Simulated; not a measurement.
# BPrPd3, r2SCAN: a self-consistent calculation at fixed positions

Program: an electronic-structure code (development build), plane waves with its own PAW datasets. The cell is strained, with displaced atoms. It was generated, and needn't be a real material.

## Input

Lengths are in Å, energies in eV and positions fractional. Keys for the starting density, mixing and convergence are left out.

```yaml
crystal:
  lattice:
    - [4.219129, 0.061715, -0.037396]
    - [0.061715, 4.262038, 0.046608]
    - [-0.037396, 0.046608, 4.244551]
  atoms:
    - { symbol: B, position: [0.468589, 0.504426, 0.477561], spin: 0.0 }
    - { symbol: Pr, position: [0.986705, 0.009285, 0.015693], spin: 2.0 }
    - { symbol: Pd, position: [0.985713, 0.520621, 0.519023], spin: 1.0 }
    - { symbol: Pd, position: [0.495814, 0.006101, 0.491598], spin: 1.0 }
    - { symbol: Pd, position: [0.500042, 0.495584, 0.006244], spin: 1.0 }
kpoints:
  mp_grid: { grid: [4, 4, 4], shift: [0.5, 0.0, 0.0] }
magnetization:
  spin_polarized: true
scf:
  occupations: { method: methfessel_paxton, width: 0.0297 }
hamiltonian:
  pseudopotentials: { kind: paw }
  xc: r2scan
basis:
  ecutwfc: 500
```

## Result

- Free energy: -28064.9187 eV per cell, -5612.9837 eV per atom (its zero depends on the PAW datasets)
- Energy extrapolated to zero smearing: -28064.9186 eV per cell
- Valence electrons: 70
- k-points at the start of the run: 32
- Spin: collinear
- Total spin moment of the cell: about 2.1 μB

Electrons near each atom are the smooth valence density's integral over a sphere (radii in Å: B 1.15, Pr 1.40, Pd 1.40). The spheres may overlap, only waves up to 11 Å⁻¹ are summed, and the values aren't ionic charges. The spin moments are the program's own, from other spheres that don't overlap.

| Atom | Electrons | Spin moment, μB |
|---|---|---|
| B 1 | 3.25 | 0.00 |
| Pr 2 | 10.54 | 2.11 |
| Pd 3 | 17.63 | -0.02 |
| Pd 4 | 17.61 | -0.03 |
| Pd 5 | 17.64 | -0.01 |

Long-wave Fourier components of the smooth valence density, as its integral over the cell times exp(-iG·r), in electrons:

| h k l | d, Å | Re | Im |
|---|---|---|---|
| 0 1 0 | 4.260 | -8.05 | 0.48 |
| 0 0 1 | 4.243 | -8.06 | -0.72 |
| 1 0 0 | 4.217 | -8.18 | 1.19 |
| 1 1 0 | 3.042 | -4.72 | 1.35 |
| 0 1 1 | 3.040 | -5.17 | -3.67 |
| 1 0 -1 | 3.019 | -4.56 | -2.11 |
| 0 1 -1 | 2.973 | -4.69 | 0.14 |
| 1 0 1 | 2.964 | -4.84 | 2.12 |
| 1 -1 0 | 2.954 | -4.52 | -2.49 |
| 1 1 1 | 2.476 | 32.3 | -1.88 |
| 1 1 -1 | 2.469 | 32.2 | 1.27 |
| 1 -1 -1 | 2.457 | 31.4 | 4.32 |
| 1 -1 1 | 2.393 | 31.0 | 1.23 |
| 0 2 0 | 2.130 | 27.4 | -2.61 |

This state isn't known to be the ground state. An open f shell has many self-consistent states, and a run often ends in a higher one.
